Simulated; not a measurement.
# MgSb2, r2SCAN: a self-consistent calculation at fixed positions

Program: an electronic-structure code (development build), plane waves with its own PAW datasets. The cell is a known structure type with other elements put in, at an estimated volume. It was generated, and needn't be a real material.

## Input

Lengths are in Å, energies in eV and positions fractional. Keys for the starting density, mixing and convergence are left out.

```yaml
crystal:
  lattice:
    - [0.0, 3.102784, 3.102784]
    - [3.102784, 0.0, 3.102784]
    - [3.102784, 3.102784, 0.0]
  atoms:
    - { symbol: Mg, position: [0.0, 0.0, 0.0] }
    - { symbol: Sb, position: [0.25, 0.25, 0.25] }
    - { symbol: Sb, position: [0.75, 0.75, 0.75] }
kpoints:
  mp_grid: { grid: [5, 5, 5], shift: [0.0, 0.0, 0.0] }
magnetization:
  spin_polarized: false
scf:
  occupations: { method: fermi_dirac, width: 0.0415 }
  lower_state_search: "off"
hamiltonian:
  pseudopotentials: { kind: paw }
  xc: r2scan
basis:
  ecutwfc: 500
```

## Result

- Free energy: -14922.8458 eV per cell, -4974.2819 eV per atom (its zero depends on the PAW datasets)
- Energy extrapolated to zero smearing: -14922.8407 eV per cell
- Valence electrons: 40
- k-points at the start of the run: 10
- Spin: not polarised

Electrons near each atom are the smooth valence density's integral over a sphere (radii in Å: Mg 1.40, Sb 1.40). The spheres may overlap, only waves up to 11 Å⁻¹ are summed, and the values aren't ionic charges.

| Atom | Electrons |
|---|---|
| Mg 1 | 9.55 |
| Sb 2 | 13.37 |
| Sb 3 | 13.37 |

Long-wave Fourier components of the smooth valence density, as its integral over the cell times exp(-iG·r), in electrons:

| h k l | d, Å | Re | Im |
|---|---|---|---|
| 0 1 0 | 3.583 | 7.67 | 0.00 |
| 1 0 0 | 3.583 | 7.67 | 0.00 |
| 1 1 1 | 3.583 | 7.67 | 0.00 |
| 0 0 1 | 3.583 | 7.67 | 0.00 |
| 0 1 1 | 3.103 | -11.1 | 0.00 |
| 1 0 1 | 3.103 | -11.1 | 0.00 |
| 1 1 0 | 3.103 | -11.1 | 0.00 |
| 1 2 1 | 2.194 | 19.1 | 0.00 |
| 2 1 1 | 2.194 | 19.1 | 0.00 |
| 0 1 -1 | 2.194 | 19.1 | 0.00 |
| 1 0 -1 | 2.194 | 19.1 | 0.00 |
| 1 1 2 | 2.194 | 19.1 | 0.00 |
| 1 -1 0 | 2.194 | 19.1 | 0.00 |
| 0 1 2 | 1.871 | 5.43 | 0.00 |

This state isn't known to be the ground state.
